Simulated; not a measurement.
# NdB6, PBE +U: a self-consistent calculation at fixed positions

Program: an electronic-structure code (development build), plane waves with its own PAW datasets. The cell matches entry 2311004 of the Crystallography Open Database, at 0.986 times its volume per atom.

## Input

Lengths are in Å, energies in eV and positions fractional. Keys for the starting density, mixing and convergence are left out.

```yaml
crystal:
  lattice:
    - [4.10835709, 0.0, 0.0]
    - [0.0, 4.10835709, 0.0]
    - [0.0, 0.0, 4.10835709]
  atoms:
    - { symbol: Nd, position: [0.0, 0.0, 0.0], spin: 2.1 }
    - { symbol: B, position: [0.207, 0.5, 0.5], spin: 0.0 }
    - { symbol: B, position: [0.5, 0.207, 0.5], spin: 0.0 }
    - { symbol: B, position: [0.793, 0.5, 0.5], spin: 0.0 }
    - { symbol: B, position: [0.5, 0.793, 0.5], spin: 0.0 }
    - { symbol: B, position: [0.5, 0.5, 0.207], spin: 0.0 }
    - { symbol: B, position: [0.5, 0.5, 0.793], spin: 0.0 }
  symmetry: { detect: false, time_reversal: true }
kpoints:
  mp_grid: { grid: [5, 5, 5], shift: [0.0, 0.0, 0.0] }
magnetization:
  spin_polarized: true
scf:
  occupations: { method: fermi_dirac, width: 0.0134 }
hamiltonian:
  pseudopotentials: { kind: paw }
  xc: pbe
  hubbard:
    projectors: all-electron-ortho-atomic
    sites: [{ species: Nd, l: f, u_eff: 4.5 }]
basis:
  ecutwfc: 420
```

## Result

- Free energy: -8269.0437 eV per cell, -1181.2920 eV per atom (its zero depends on the PAW datasets)
- Energy extrapolated to zero smearing: -8269.0426 eV per cell
- Valence electrons: 32
- k-points at the start of the run: 63
- Spin: collinear
- Total spin moment of the cell: about 3.4 μB

Electrons near each atom are the smooth valence density's integral over a sphere (radii in Å: Nd 1.40, B 1.15). The spheres may overlap, only waves up to 11 Å⁻¹ are summed, and the values aren't ionic charges. The spin moments are the program's own, from other spheres that don't overlap.

| Atom | Electrons | Spin moment, μB |
|---|---|---|
| Nd 1 | 11.50 | 3.31 |
| B 2 | 3.74 | 0.00 |
| B 3 | 3.74 | 0.00 |
| B 4 | 3.74 | 0.00 |
| B 5 | 3.74 | 0.00 |
| B 6 | 3.74 | 0.00 |
| B 7 | 3.74 | 0.00 |

Eigenvalues of the Hubbard occupation matrices (spin up; spin down):

- Nd 1 4f: 0.01 0.01 0.01 0.36 0.99 0.99 0.99; 0.00 0.00 0.00 0.01 0.01 0.01 0.01

Long-wave Fourier components of the smooth valence density, as its integral over the cell times exp(-iG·r), in electrons:

| h k l | d, Å | Re | Im |
|---|---|---|---|
| 0 0 1 | 4.108 | 1.91 | 0.00 |
| 0 1 0 | 4.108 | 1.91 | 0.00 |
| 1 0 0 | 4.108 | 1.91 | 0.00 |
| 0 1 1 | 2.905 | 7.57 | 0.00 |
| 0 1 -1 | 2.905 | 7.58 | 0.00 |
| 1 0 1 | 2.905 | 7.58 | 0.00 |
| 1 0 -1 | 2.905 | 7.57 | 0.00 |
| 1 1 0 | 2.905 | 7.57 | 0.00 |
| 1 -1 0 | 2.905 | 7.58 | 0.00 |
| 1 1 1 | 2.372 | 6.17 | 0.00 |
| 1 1 -1 | 2.372 | 6.17 | 0.00 |
| 1 -1 1 | 2.372 | 6.18 | 0.00 |
| 1 -1 -1 | 2.372 | 6.17 | 0.00 |
| 0 0 2 | 2.054 | 4.84 | 0.00 |

This state isn't known to be the ground state. An open f shell has many self-consistent states, and a run often ends in a higher one.
